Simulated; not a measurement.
# Be17O18, PBE +U: a self-consistent calculation at fixed positions

Program: an electronic-structure code (development build), plane waves with its own PAW datasets. The cell is a crystal's, with a point defect. It was generated, and needn't be a real material.

## Input

Lengths are in Å, energies in eV and positions fractional. Keys for the starting density, mixing and convergence are left out.

```yaml
crystal:
  lattice:
    - [8.15596446, 0.0, 0.0]
    - [-4.07798223, 7.06327241, 0.0]
    - [0.0, 0.0, 4.39062753]
  atoms:
    - { symbol: Be, position: [0.111111111, 0.222222222, 0.0] }
    - { symbol: Be, position: [0.104070382, 0.541474097, 0.007667354] }
    - { symbol: Be, position: [0.458525903, 0.895929618, 0.007667354] }
    - { symbol: Be, position: [0.444444444, 0.222222222, 0.0] }
    - { symbol: Be, position: [0.444444444, 0.555555556, 0.0] }
    - { symbol: Be, position: [0.770737048, 0.895929618, 0.007667354] }
    - { symbol: Be, position: [0.777777778, 0.222222222, 0.0] }
    - { symbol: Be, position: [0.770737048, 0.541474097, 0.007667354] }
    - { symbol: Be, position: [0.222222222, 0.777777778, 0.476084529] }
    - { symbol: Be, position: [0.222222222, 0.111111111, 0.5] }
    - { symbol: Be, position: [0.222222222, 0.444444444, 0.5] }
    - { symbol: Be, position: [0.555555556, 0.777777778, 0.5] }
    - { symbol: Be, position: [0.555555556, 0.111111111, 0.5] }
    - { symbol: Be, position: [0.555555556, 0.444444444, 0.5] }
    - { symbol: Be, position: [0.888888889, 0.777777778, 0.476084529] }
    - { symbol: Be, position: [0.888888889, 0.111111111, 0.5] }
    - { symbol: Be, position: [0.888888889, 0.444444444, 0.5] }
    - { symbol: O, position: [0.111111111, 0.888888889, 0.379] }
    - { symbol: O, position: [0.111111111, 0.222222222, 0.379] }
    - { symbol: O, position: [0.111111111, 0.555555556, 0.379] }
    - { symbol: O, position: [0.444444444, 0.888888889, 0.379] }
    - { symbol: O, position: [0.444444444, 0.222222222, 0.379] }
    - { symbol: O, position: [0.444444444, 0.555555556, 0.379] }
    - { symbol: O, position: [0.777777778, 0.888888889, 0.379] }
    - { symbol: O, position: [0.777777778, 0.222222222, 0.379] }
    - { symbol: O, position: [0.777777778, 0.555555556, 0.379] }
    - { symbol: O, position: [0.222222222, 0.777777778, 0.879], spin: 1.0 }
    - { symbol: O, position: [0.222222222, 0.111111111, 0.879] }
    - { symbol: O, position: [0.222222222, 0.444444444, 0.879] }
    - { symbol: O, position: [0.555555556, 0.777777778, 0.879] }
    - { symbol: O, position: [0.555555556, 0.111111111, 0.879] }
    - { symbol: O, position: [0.555555556, 0.444444444, 0.879] }
    - { symbol: O, position: [0.888888889, 0.777777778, 0.879], spin: 1.0 }
    - { symbol: O, position: [0.888888889, 0.111111111, 0.879] }
    - { symbol: O, position: [0.888888889, 0.444444444, 0.879] }
kpoints:
  mp_grid: { grid: [3, 3, 4], shift: [0.0, 0.0, 0.5] }
magnetization:
  spin_polarized: true
scf:
  occupations: { method: gaussian, width: 0.0189 }
hamiltonian:
  pseudopotentials: { kind: paw }
  xc: pbe
  hubbard:
    projectors: all-electron-ortho-atomic
    sites: [{ species: O, l: p, u_eff: 5.67 }]
basis:
  ecutwfc: 420
```

## Result

- Free energy: -11813.4269 eV per cell, -337.5265 eV per atom (its zero depends on the PAW datasets)
- Energy extrapolated to zero smearing: -11813.4269 eV per cell
- Valence electrons: 142
- k-points at the start of the run: 12
- Spin: collinear
- Total spin moment of the cell: about 2.0 μB

Electrons near each atom are the smooth valence density's integral over a sphere (radii in Å: Be 1.31, O 0.95). The spheres may overlap, only waves up to 11 Å⁻¹ are summed, and the values aren't ionic charges. The spin moments are the program's own, from other spheres that don't overlap.

| Atom | Electrons | Spin moment, μB |
|---|---|---|
| Be 1 | 4.25 | 0.00 |
| Be 2 | 4.27 | 0.00 |
| Be 3 | 4.27 | 0.00 |
| Be 4 | 4.25 | 0.00 |
| Be 5 | 4.24 | 0.00 |
| Be 6 | 4.27 | 0.00 |
| Be 7 | 4.28 | 0.00 |
| Be 8 | 4.27 | 0.00 |
| Be 9 | 4.25 | 0.00 |
| Be 10 | 4.24 | 0.00 |
| Be 11 | 4.26 | 0.00 |
| Be 12 | 4.27 | 0.00 |
| Be 13 | 4.25 | 0.00 |
| Be 14 | 4.26 | 0.00 |
| Be 15 | 4.25 | 0.00 |
| Be 16 | 4.25 | 0.00 |
| Be 17 | 4.24 | 0.00 |
| O 18 | 5.90 | 0.06 |
| O 19 | 5.98 | 0.00 |
| O 20 | 6.00 | 0.00 |
| O 21 | 6.00 | 0.00 |
| O 22 | 5.98 | 0.00 |
| O 23 | 5.98 | 0.00 |
| O 24 | 6.00 | 0.00 |
| O 25 | 5.98 | 0.00 |
| O 26 | 6.00 | 0.00 |
| O 27 | 5.54 | 0.71 |
| O 28 | 5.88 | 0.04 |
| O 29 | 5.99 | 0.01 |
| O 30 | 6.00 | 0.01 |
| O 31 | 5.99 | 0.00 |
| O 32 | 5.99 | 0.01 |
| O 33 | 5.54 | 0.71 |
| O 34 | 5.99 | 0.00 |
| O 35 | 6.00 | 0.00 |

Long-wave Fourier components of the smooth valence density, as its integral over the cell times exp(-iG·r), in electrons:

| h k l | d, Å | Re | Im |
|---|---|---|---|
| 1 0 0 | 7.063 | -1.23 | 0.94 |
| 1 -1 0 | 7.063 | -0.20 | 1.53 |
| 0 1 0 | 7.063 | -0.94 | -1.63 |
| 0 0 1 | 4.391 | -1.29 | -0.82 |
| 2 -1 0 | 4.078 | 0.12 | 0.21 |
| 1 1 0 | 4.078 | -1.03 | -0.28 |
| 1 -2 0 | 4.078 | 0.75 | 0.75 |
| 1 0 1 | 3.729 | -0.85 | 0.37 |
| 1 0 -1 | 3.729 | -0.79 | 0.88 |
| 1 -1 1 | 3.729 | -0.37 | 1.13 |
| 1 -1 -1 | 3.729 | 0.10 | 0.92 |
| 0 1 1 | 3.729 | 0.09 | -1.09 |
| 0 1 -1 | 3.729 | -1.31 | -1.02 |
| 2 0 0 | 3.532 | 0.11 | 0.23 |

This state isn't known to be the ground state.
